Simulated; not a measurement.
# Cu4S2O9, r2SCAN: a self-consistent calculation at fixed positions

Program: an electronic-structure code (development build), plane waves with its own PAW datasets. The cell is a crystal's, with a point defect. It was generated, and needn't be a real material.

## Input

Lengths are in Å, energies in eV and positions fractional. Keys for the starting density, mixing and convergence are left out.

```yaml
crystal:
  lattice:
    - [4.701649, 3.155962, -0.003429]
    - [4.703898, -3.159297, -0.003107]
    - [-0.595225, -3.157088, -6.492435]
  atoms:
    - { symbol: Cu, position: [0.520786, 0.994567, 0.023146] }
    - { symbol: Cu, position: [0.028202, 0.46047, 0.010532] }
    - { symbol: Cu, position: [0.849717, 0.077919, 0.77947] }
    - { symbol: Cu, position: [0.122247, 0.94198, 0.211491] }
    - { symbol: S, position: [0.282248, 0.602517, 0.696938] }
    - { symbol: S, position: [0.70055, 0.427004, 0.306025] }
    - { symbol: O, position: [0.482445, 0.704556, 0.782552] }
    - { symbol: O, position: [0.539554, 0.302176, 0.210619] }
    - { symbol: O, position: [0.851452, 0.284304, 0.561634] }
    - { symbol: O, position: [0.151943, 0.717946, 0.454248] }
    - { symbol: O, position: [0.12077, 0.194052, 0.960819] }
    - { symbol: O, position: [0.87415, 0.856869, 0.022194] }
    - { symbol: O, position: [0.428064, 0.301224, 0.756186] }
    - { symbol: O, position: [0.58574, 0.68303, 0.272184] }
    - { symbol: O, position: [0.041293, 0.697237, 0.73388] }
kpoints:
  mp_grid: { grid: [4, 4, 3], shift: [0.0, 0.0, 0.5] }
magnetization:
  spin_polarized: false
scf:
  occupations: { method: fermi_dirac, width: 0.0321 }
  lower_state_search: "off"
hamiltonian:
  pseudopotentials: { kind: paw }
  xc: r2scan
basis:
  ecutwfc: 500
```

## Result

- Free energy: -33439.6069 eV per cell, -2229.3071 eV per atom (its zero depends on the PAW datasets)
- Energy extrapolated to zero smearing: -33439.5880 eV per cell
- Valence electrons: 142
- k-points at the start of the run: 26
- Spin: not polarised

Electrons near each atom are the smooth valence density's integral over a sphere (radii in Å: Cu 1.40, S 1.32, O 0.95). The spheres may overlap, only waves up to 11 Å⁻¹ are summed, and the values aren't ionic charges.

| Atom | Electrons |
|---|---|
| Cu 1 | 18.76 |
| Cu 2 | 19.55 |
| Cu 3 | 19.04 |
| Cu 4 | 18.71 |
| S 5 | 10.05 |
| S 6 | 9.38 |
| O 7 | 5.93 |
| O 8 | 5.96 |
| O 9 | 5.77 |
| O 10 | 5.87 |
| O 11 | 5.91 |
| O 12 | 5.72 |
| O 13 | 5.95 |
| O 14 | 6.25 |
| O 15 | 6.09 |

Long-wave Fourier components of the smooth valence density, as its integral over the cell times exp(-iG·r), in electrons:

| h k l | d, Å | Re | Im |
|---|---|---|---|
| 0 0 1 | 6.493 | 41.1 | 3.42 |
| 0 1 0 | 4.946 | 18.3 | -0.76 |
| 1 0 -1 | 4.943 | 14.9 | -5.84 |
| 0 1 1 | 4.774 | 25.6 | -9.11 |
| 1 0 0 | 4.772 | 19.1 | 0.94 |
| 1 1 0 | 4.683 | 10.3 | 6.01 |
| 1 1 -1 | 3.973 | -15.8 | -0.74 |
| 1 1 1 | 3.645 | -52.0 | 3.10 |
| 0 1 -1 | 3.423 | 4.49 | -3.01 |
| 1 0 -2 | 3.422 | 11.5 | -1.03 |
| 0 1 2 | 3.256 | -11.3 | -9.97 |
| 1 0 1 | 3.256 | -7.31 | 3.47 |
| 0 0 2 | 3.247 | -8.23 | -7.20 |
| 1 -1 -1 | 3.158 | 23.0 | 13.6 |

This state isn't known to be the ground state.
